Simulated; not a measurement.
# O4Bi2K2, PBE: a self-consistent calculation at fixed positions

Program: an electronic-structure code (development build), plane waves with its own PAW datasets. The cell is strained, with displaced atoms. It was generated, and needn't be a real material.

## Input

Lengths are in Å, energies in eV and positions fractional. Keys for the starting density, mixing and convergence are left out.

```yaml
crystal:
  lattice:
    - [3.96406, 3.906409, 0.063317]
    - [3.815116, -3.758822, -0.006128]
    - [3.360624, 0.02137, -4.990834]
  atoms:
    - { symbol: O, position: [0.535722, 0.90281, 0.729371] }
    - { symbol: O, position: [0.111504, 0.491763, 0.761645] }
    - { symbol: O, position: [0.468631, 0.137264, 0.261325] }
    - { symbol: O, position: [0.926677, 0.546192, 0.212136] }
    - { symbol: Bi, position: [0.145112, 0.844986, 0.75832] }
    - { symbol: Bi, position: [0.858367, 0.155128, 0.255199] }
    - { symbol: K, position: [0.625857, 0.377514, 0.752766] }
    - { symbol: K, position: [0.394524, 0.606297, 0.246281] }
kpoints:
  mp_grid: { grid: [4, 4, 4], shift: [0.5, 0.0, 0.0] }
magnetization:
  spin_polarized: false
scf:
  occupations: { method: fermi_dirac }
  lower_state_search: "off"
hamiltonian:
  pseudopotentials: { kind: paw }
  xc: pbe
basis:
  ecutwfc: 420
```

## Result

- Free energy: -30138.0038 eV per cell, -3767.2505 eV per atom (its zero depends on the PAW datasets)
- Energy extrapolated to zero smearing: -30138.0036 eV per cell
- Valence electrons: 72
- k-points at the start of the run: 32
- Spin: not polarised

Electrons near each atom are the smooth valence density's integral over a sphere (radii in Å: O 0.95, Bi 1.40, K 1.40). The spheres may overlap, only waves up to 11 Å⁻¹ are summed, and the values aren't ionic charges.

| Atom | Electrons |
|---|---|
| O 1 | 5.60 |
| O 2 | 5.72 |
| O 3 | 5.58 |
| O 4 | 5.66 |
| Bi 5 | 13.07 |
| Bi 6 | 12.83 |
| K 7 | 7.91 |
| K 8 | 7.93 |

Long-wave Fourier components of the smooth valence density, as the integral over the cell of the density times exp(-iG·r), in electrons:

| h k l | d, Å | Re | Im |
|---|---|---|---|
| 1 0 0 | 5.052 | 1.97 | -0.47 |
| 0 0 1 | 5.015 | 1.10 | 0.11 |
| 0 1 0 | 4.849 | -0.46 | -0.27 |
| 1 0 1 | 4.671 | 14.1 | -0.60 |
| 0 1 1 | 4.594 | -17.0 | 2.01 |
| 1 1 1 | 3.863 | -0.25 | 0.25 |
| 1 -1 0 | 3.830 | -17.6 | -0.79 |
| 1 1 0 | 3.240 | 10.9 | 2.89 |
| 1 -1 -1 | 3.070 | -12.4 | 0.93 |
| 1 -1 1 | 3.019 | 11.2 | -3.44 |
| 1 0 -1 | 2.987 | -6.52 | -0.20 |
| 0 1 -1 | 2.921 | 8.44 | -0.07 |
| 1 1 2 | 2.908 | -11.8 | 0.51 |
| 2 0 1 | 2.771 | 34.3 | -3.37 |

This state isn't known to be the ground state.
